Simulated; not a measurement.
# GdTl3, PBE: a self-consistent calculation at fixed positions

Program: an electronic-structure code (development build), plane waves with its own PAW datasets. The cell is strained, with displaced atoms. It was generated, and needn't be a real material.

## Input

Lengths are in Å, energies in eV and positions fractional. Keys for the starting density, mixing and convergence are left out.

```yaml
crystal:
  lattice:
    - [4.689028, 0.041063, 0.16003]
    - [0.041063, 4.7697, -0.056671]
    - [0.16003, -0.056671, 4.933861]
  atoms:
    - { symbol: Gd, position: [0.92729, 0.001787, 0.021297] }
    - { symbol: Tl, position: [0.098444, 0.538422, 0.518636] }
    - { symbol: Tl, position: [0.541504, 0.992227, 0.436085] }
    - { symbol: Tl, position: [0.448233, 0.514468, 0.001232] }
kpoints:
  mp_grid: { grid: [4, 4, 4], shift: [0.0, 0.5, 0.0] }
magnetization:
  spin_polarized: false
scf:
  occupations: { method: fermi_dirac }
  lower_state_search: "off"
hamiltonian:
  pseudopotentials: { kind: paw }
  xc: pbe
basis:
  ecutwfc: 420
```

## Result

- Free energy: -43657.6020 eV per cell, -10914.4005 eV per atom (its zero depends on the PAW datasets)
- Energy extrapolated to zero smearing: -43657.1549 eV per cell
- Valence electrons: 57
- k-points at the start of the run: 32
- Spin: not polarised

Electrons near each atom are the smooth valence density's integral over a sphere (radii in Å: Gd 1.40, Tl 1.40). The spheres may overlap, only waves up to 11 Å⁻¹ are summed, and the values aren't ionic charges.

| Atom | Electrons |
|---|---|
| Gd 1 | 15.91 |
| Tl 2 | 11.34 |
| Tl 3 | 11.42 |
| Tl 4 | 11.38 |

Long-wave Fourier components of the smooth valence density, as its integral over the cell times exp(-iG·r), in electrons:

| h k l | d, Å | Re | Im |
|---|---|---|---|
| 0 0 1 | 4.924 | 4.98 | -4.76 |
| 0 1 0 | 4.768 | 4.49 | 3.58 |
| 1 0 0 | 4.681 | 1.74 | -0.06 |
| 1 0 1 | 3.512 | 5.60 | 7.76 |
| 0 1 -1 | 3.468 | 4.14 | 3.93 |
| 0 1 1 | 3.385 | 3.93 | -7.05 |
| 1 1 0 | 3.372 | 5.26 | 14.3 |
| 1 -1 0 | 3.310 | 2.72 | 13.3 |
| 1 0 -1 | 3.285 | 1.43 | 2.80 |
| 1 -1 1 | 2.832 | 27.5 | 3.36 |
| 1 1 1 | 2.823 | 25.7 | 0.40 |
| 1 1 -1 | 2.743 | 23.7 | -0.99 |
| 1 -1 -1 | 2.669 | 23.5 | 2.35 |
| 0 0 2 | 2.462 | 22.7 | 0.21 |

This state isn't known to be the ground state.
